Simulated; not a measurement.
# O4Sr2Ti2, PBE with spin-orbit coupling: a self-consistent calculation at fixed positions

Program: an electronic-structure code (development build), plane waves with its own PAW datasets. The cell is a known structure type with other elements put in, at an estimated volume. It was generated, and needn't be a real material.

## Input

Lengths are in Å, energies in eV and positions fractional. Keys for the starting density, mixing and convergence are left out.

```yaml
crystal:
  lattice:
    - [4.38944, 5.586982, 0.0]
    - [1.463658, -5.586982, 0.0]
    - [1.461698, -0.035751, 3.383263]
  atoms:
    - { symbol: O, position: [0.3275, 0.0975, 0.92] }
    - { symbol: O, position: [0.8275, 0.5975, 0.92] }
    - { symbol: O, position: [0.1725, 0.4025, 0.08] }
    - { symbol: O, position: [0.6725, 0.9025, 0.08] }
    - { symbol: Sr, position: [0.25, 0.75, 0.5] }
    - { symbol: Sr, position: [0.75, 0.25, 0.5] }
    - { symbol: Ti, position: [0.0, 0.0, 0.0], spin: 1, spin_axis: [0.27853, 0.87566, -0.39452] }
    - { symbol: Ti, position: [0.5, 0.5, 0.0], spin: 1, spin_axis: [0.27853, 0.87566, -0.39452] }
kpoints:
  mp_grid: { grid: [4, 4, 5], shift: [0.0, 0.0, 0.0] }
magnetization:
  noncollinear: true
  spin_orbit: true
scf:
  occupations: { method: gaussian, width: 0.0505 }
hamiltonian:
  pseudopotentials: { kind: paw_fr }
  xc: pbe
basis:
  ecutwfc: 420
```

## Result

- Free energy: -14367.0993 eV per cell, -1795.8874 eV per atom (its zero depends on the PAW datasets)
- Energy extrapolated to zero smearing: -14367.0962 eV per cell
- Valence electrons: 68
- k-points at the start of the run: 42
- Spin: spinor wavefunctions
- Total spin moment of the cell: about (0.4, 1.2, -0.5) μB

Electrons near each atom are the smooth valence density's integral over a sphere (radii in Å: O 0.95, Sr 1.40, Ti 1.40). The spheres may overlap, only waves up to 11 Å⁻¹ are summed, and the values aren't ionic charges. The spin moments are the program's own, under a smooth weight round each atom that overlaps its neighbours', so an atom can show some of a neighbour's spin and they needn't add up to the total.

| Atom | Electrons | Spin moment (x, y, z), μB |
|---|---|---|
| O 1 | 5.75 | 0.02, 0.05, -0.02 |
| O 2 | 5.75 | 0.02, 0.05, -0.02 |
| O 3 | 5.75 | 0.02, 0.05, -0.02 |
| O 4 | 5.75 | 0.02, 0.05, -0.02 |
| Sr 5 | 8.28 | 0.01, 0.02, -0.01 |
| Sr 6 | 8.28 | 0.01, 0.02, -0.01 |
| Ti 7 | 11.60 | 0.13, 0.37, -0.17 |
| Ti 8 | 11.60 | 0.13, 0.37, -0.17 |

Long-wave Fourier components of the smooth valence density, as its integral over the cell times exp(-iG·r), in electrons:

| h k l | d, Å | Re | Im |
|---|---|---|---|
| 1 -1 0 | 5.587 | 7.72 | 0.00 |
| 0 0 1 | 3.383 | 22.0 | 0.00 |
| 1 -1 -1 | 2.908 | 16.5 | 0.00 |
| 1 -1 1 | 2.881 | 33.2 | 0.00 |
| 2 -2 0 | 2.793 | 5.52 | 0.00 |
| 2 0 0 | 2.615 | -3.93 | 0.00 |
| 1 1 1 | 2.614 | -3.93 | 0.00 |
| 1 1 0 | 2.610 | 6.22 | 0.00 |
| 2 0 1 | 2.609 | 6.21 | 0.00 |
| 3 -1 0 | 2.183 | 26.8 | 0.00 |
| 0 2 1 | 2.183 | 26.8 | 0.00 |
| 0 2 0 | 2.175 | 9.82 | 0.00 |
| 3 -1 1 | 2.174 | 9.81 | 0.00 |
| 2 -2 -1 | 2.165 | -7.92 | 0.00 |

This state isn't known to be the ground state.
